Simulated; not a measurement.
# Pb2Tl4Zr2S8, r2SCAN: a self-consistent calculation at fixed positions

Program: an electronic-structure code (development build), plane waves with its own PAW datasets. The cell is strained, with displaced atoms. It was generated, and needn't be a real material.

## Input

Lengths are in Å, energies in eV and positions fractional. Keys for the starting density, mixing and convergence are left out.

```yaml
crystal:
  lattice:
    - [-0.023845, 8.062137, -0.019581]
    - [7.677858, -4.053501, -0.027319]
    - [2.221414, 0.008798, -6.306924]
  atoms:
    - { symbol: Pb, position: [0.626986, 0.999006, 0.745814] }
    - { symbol: Pb, position: [0.368679, 0.009976, 0.242175] }
    - { symbol: Tl, position: [0.601451, 0.481179, 0.775072] }
    - { symbol: Tl, position: [0.131048, 0.501986, 0.729284] }
    - { symbol: Tl, position: [0.381027, 0.504195, 0.230519] }
    - { symbol: Tl, position: [0.887987, 0.500175, 0.264629] }
    - { symbol: Zr, position: [0.129793, 0.001424, 0.738505] }
    - { symbol: Zr, position: [0.875512, 0.002209, 0.256226] }
    - { symbol: S, position: [0.206685, 0.196455, 0.005552] }
    - { symbol: S, position: [0.995571, 0.802144, 0.506072] }
    - { symbol: S, position: [0.790782, 0.802979, 0.996943] }
    - { symbol: S, position: [0.99138, 0.168803, 0.511579] }
    - { symbol: S, position: [0.444992, 0.202299, 0.53184] }
    - { symbol: S, position: [0.234685, 0.789926, 0.959164] }
    - { symbol: S, position: [0.565207, 0.780997, 0.466922] }
    - { symbol: S, position: [0.768511, 0.221845, 0.033208] }
kpoints:
  mp_grid: { grid: [3, 3, 3], shift: [0.0, 0.5, 0.0] }
magnetization:
  spin_polarized: false
scf:
  occupations: { method: fermi_dirac, width: 0.0554 }
  lower_state_search: "off"
hamiltonian:
  pseudopotentials: { kind: paw }
  xc: r2scan
basis:
  ecutwfc: 500
```

## Result

- Free energy: -85328.7391 eV per cell, -5333.0462 eV per atom (its zero depends on the PAW datasets)
- Energy extrapolated to zero smearing: -85328.7391 eV per cell
- Valence electrons: 152
- k-points at the start of the run: 14
- Spin: not polarised

Electrons near each atom are the smooth valence density's integral over a sphere (radii in Å: Pb 1.40, Tl 1.40, Zr 1.40, S 1.32). The spheres may overlap, only waves up to 11 Å⁻¹ are summed, and the values aren't ionic charges.

| Atom | Electrons |
|---|---|
| Pb 1 | 11.90 |
| Pb 2 | 11.91 |
| Tl 3 | 11.20 |
| Tl 4 | 11.18 |
| Tl 5 | 11.18 |
| Tl 6 | 11.18 |
| Zr 7 | 10.09 |
| Zr 8 | 10.04 |
| S 9 | 5.43 |
| S 10 | 5.43 |
| S 11 | 5.38 |
| S 12 | 5.54 |
| S 13 | 5.43 |
| S 14 | 5.39 |
| S 15 | 5.40 |
| S 16 | 5.35 |

Long-wave Fourier components of the smooth valence density, as its integral over the cell times exp(-iG·r), in electrons:

| h k l | d, Å | Re | Im |
|---|---|---|---|
| 0 1 0 | 7.218 | 12.1 | -1.29 |
| 1 -1 0 | 7.060 | 4.01 | -0.27 |
| 1 0 0 | 7.017 | 1.01 | -1.61 |
| 0 0 1 | 6.296 | -0.26 | 0.57 |
| 0 1 1 | 5.812 | -2.30 | -0.22 |
| 1 0 1 | 5.135 | -1.35 | -1.92 |
| 1 -1 -1 | 5.125 | -0.43 | -0.73 |
| 1 -1 1 | 4.364 | -2.10 | -0.86 |
| 1 0 -1 | 4.338 | -2.47 | 0.94 |
| 1 -2 0 | 4.145 | 1.27 | -1.54 |
| 1 1 0 | 4.119 | -1.19 | 2.12 |
| 0 1 -1 | 4.109 | -2.20 | -1.18 |
| 1 -2 -1 | 4.036 | -1.07 | 1.81 |
| 2 -1 0 | 4.031 | -7.50 | 0.27 |

This state isn't known to be the ground state.
